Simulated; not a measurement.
# In2Hf2O8, r2SCAN: a self-consistent calculation at fixed positions

Program: an electronic-structure code (development build), plane waves with its own PAW datasets. The cell is a known structure type with other elements put in, then strained and with its atoms displaced. It was generated, and needn't be a real material.

## Input

Lengths are in Å, energies in eV and positions fractional. Keys for the starting density, mixing and convergence are left out.

```yaml
crystal:
  lattice:
    - [5.243628, -0.004, 0.021213]
    - [-0.004487, 5.87866, -0.048449]
    - [-0.07727, -0.040514, 4.912604]
  atoms:
    - { symbol: In, position: [0.233926, 0.27742, 0.521597] }
    - { symbol: In, position: [0.731536, 0.674116, 0.507792] }
    - { symbol: Hf, position: [0.280366, 0.822013, 0.999666] }
    - { symbol: Hf, position: [0.790693, 0.145833, 0.029322] }
    - { symbol: O, position: [0.917423, 0.384846, 0.226624] }
    - { symbol: O, position: [0.607578, 0.397156, 0.774443] }
    - { symbol: O, position: [0.12225, 0.581477, 0.692021] }
    - { symbol: O, position: [0.406541, 0.606089, 0.260114] }
    - { symbol: O, position: [0.440249, 0.122047, 0.232108] }
    - { symbol: O, position: [0.060747, 0.07954, 0.778172] }
    - { symbol: O, position: [0.614862, 0.922772, 0.803793] }
    - { symbol: O, position: [0.925227, 0.917323, 0.267372] }
kpoints:
  mp_grid: { grid: [4, 3, 4], shift: [0.0, 0.5, 0.0] }
magnetization:
  spin_polarized: false
scf:
  occupations: { method: fermi_dirac }
  lower_state_search: "off"
hamiltonian:
  pseudopotentials: { kind: paw }
  xc: r2scan
basis:
  ecutwfc: 500
```

## Result

- Free energy: -47243.4284 eV per cell, -3936.9524 eV per atom (its zero depends on the PAW datasets)
- Energy extrapolated to zero smearing: -47243.2506 eV per cell
- Valence electrons: 126
- k-points at the start of the run: 26
- Spin: not polarised

Electrons near each atom are the smooth valence density's integral over a sphere (radii in Å: In 1.40, Hf 1.40, O 0.95). The spheres may overlap, only waves up to 11 Å⁻¹ are summed, and the values aren't ionic charges.

| Atom | Electrons |
|---|---|
| In 1 | 11.74 |
| In 2 | 11.47 |
| Hf 3 | 24.14 |
| Hf 4 | 25.34 |
| O 5 | 5.78 |
| O 6 | 5.55 |
| O 7 | 5.63 |
| O 8 | 5.71 |
| O 9 | 5.75 |
| O 10 | 5.88 |
| O 11 | 5.83 |
| O 12 | 5.78 |

Long-wave Fourier components of the smooth valence density, as its integral over the cell times exp(-iG·r), in electrons:

| h k l | d, Å | Re | Im |
|---|---|---|---|
| 0 1 0 | 5.878 | 17.9 | -0.83 |
| 1 0 0 | 5.243 | 1.92 | 1.13 |
| 0 0 1 | 4.912 | 25.1 | -2.84 |
| 1 -1 0 | 3.916 | -15.2 | 12.6 |
| 1 1 0 | 3.909 | 21.3 | -5.56 |
| 0 1 -1 | 3.800 | 31.3 | 2.97 |
| 0 1 1 | 3.739 | 26.1 | -1.64 |
| 1 0 -1 | 3.606 | -4.33 | 2.21 |
| 1 0 1 | 3.564 | 2.05 | 1.79 |
| 1 1 -1 | 3.089 | 42.1 | 0.95 |
| 1 -1 1 | 3.066 | -39.4 | 13.3 |
| 1 -1 -1 | 3.059 | -43.3 | 6.07 |
| 1 1 1 | 3.030 | 43.2 | -6.52 |
| 0 2 0 | 2.939 | -13.6 | -6.77 |

This state isn't known to be the ground state.
